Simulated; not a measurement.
# SnMn3N, r2SCANh: a self-consistent calculation at fixed positions

Program: an electronic-structure code (development build), plane waves with its own PAW datasets. The cell is strained, with displaced atoms. It was generated, and needn't be a real material.

## Input

Lengths are in Å, energies in eV and positions fractional. Keys for the starting density, mixing and convergence are left out.

```yaml
crystal:
  lattice:
    - [4.063921, -0.005615, -0.015441]
    - [-0.005615, 4.108298, 0.008561]
    - [-0.015441, 0.008561, 3.974957]
  atoms:
    - { symbol: Sn, position: [0.966982, 0.005917, 0.00673], spin: 0.0 }
    - { symbol: Mn, position: [0.974658, 0.47753, 0.498501], spin: 4.5 }
    - { symbol: Mn, position: [0.526063, 0.997206, 0.515735], spin: -4.5 }
    - { symbol: Mn, position: [0.493909, 0.517412, 0.014361], spin: 4.5 }
    - { symbol: "N", position: [0.484882, 0.499893, 0.51914], spin: 0.0 }
kpoints:
  mp_grid: { grid: [3, 3, 3], shift: [0, 0, 0] }
magnetization:
  spin_polarized: true
scf:
  occupations: { method: fermi_dirac }
hamiltonian:
  pseudopotentials: { kind: paw }
  xc: r2scanh
basis:
  ecutwfc: 500
```

## Result

The hybrid ran on the mesh above. Its free energy and density were then corrected to a 5×5×5 mesh, by adding the change that an r2SCAN run showed between the two meshes.

- Free energy: -18134.5319 eV per cell, -3626.9064 eV per atom (its zero depends on the PAW datasets)
- Valence electrons: 64
- k-points at the start of the run: 14
- Spin: collinear
- Total spin moment of the cell: about 4.3 μB

Electrons near each atom are the smooth valence density's integral over a sphere (radii in Å: Sn 1.40, Mn 1.40, N 1.02). The spheres may overlap, only waves up to 11 Å⁻¹ are summed, and the values aren't ionic charges. The spin moments are the program's own, from other spheres that don't overlap.

| Atom | Electrons | Spin moment, μB |
|---|---|---|
| Sn 1 | 12.61 | -0.01 |
| Mn 2 | 14.62 | 3.41 |
| Mn 3 | 14.65 | -3.34 |
| Mn 4 | 14.69 | 3.37 |
| N 5 | 5.12 | 0.02 |

Long-wave Fourier components of the smooth valence density, as its integral over the cell times exp(-iG·r), in electrons:

| h k l | d, Å | Re | Im |
|---|---|---|---|
| 0 1 0 | 4.108 | -5.65 | -0.56 |
| 1 0 0 | 4.064 | -6.11 | 5.16 |
| 0 0 1 | 3.975 | -5.89 | 0.05 |
| 1 -1 0 | 2.893 | 0.91 | 5.41 |
| 1 1 0 | 2.885 | 1.50 | -0.58 |
| 0 1 1 | 2.863 | 1.13 | 3.33 |
| 1 0 -1 | 2.853 | 0.91 | -0.81 |
| 0 1 -1 | 2.851 | 1.01 | 0.78 |
| 1 0 1 | 2.831 | 0.71 | -2.60 |
| 1 -1 -1 | 2.349 | 29.3 | 2.61 |
| 1 1 -1 | 2.338 | 29.2 | 2.99 |
| 1 1 1 | 2.332 | 28.8 | 0.01 |
| 1 -1 1 | 2.330 | 29.1 | -0.34 |
| 0 2 0 | 2.054 | 30.3 | 0.35 |

This state isn't known to be the ground state.
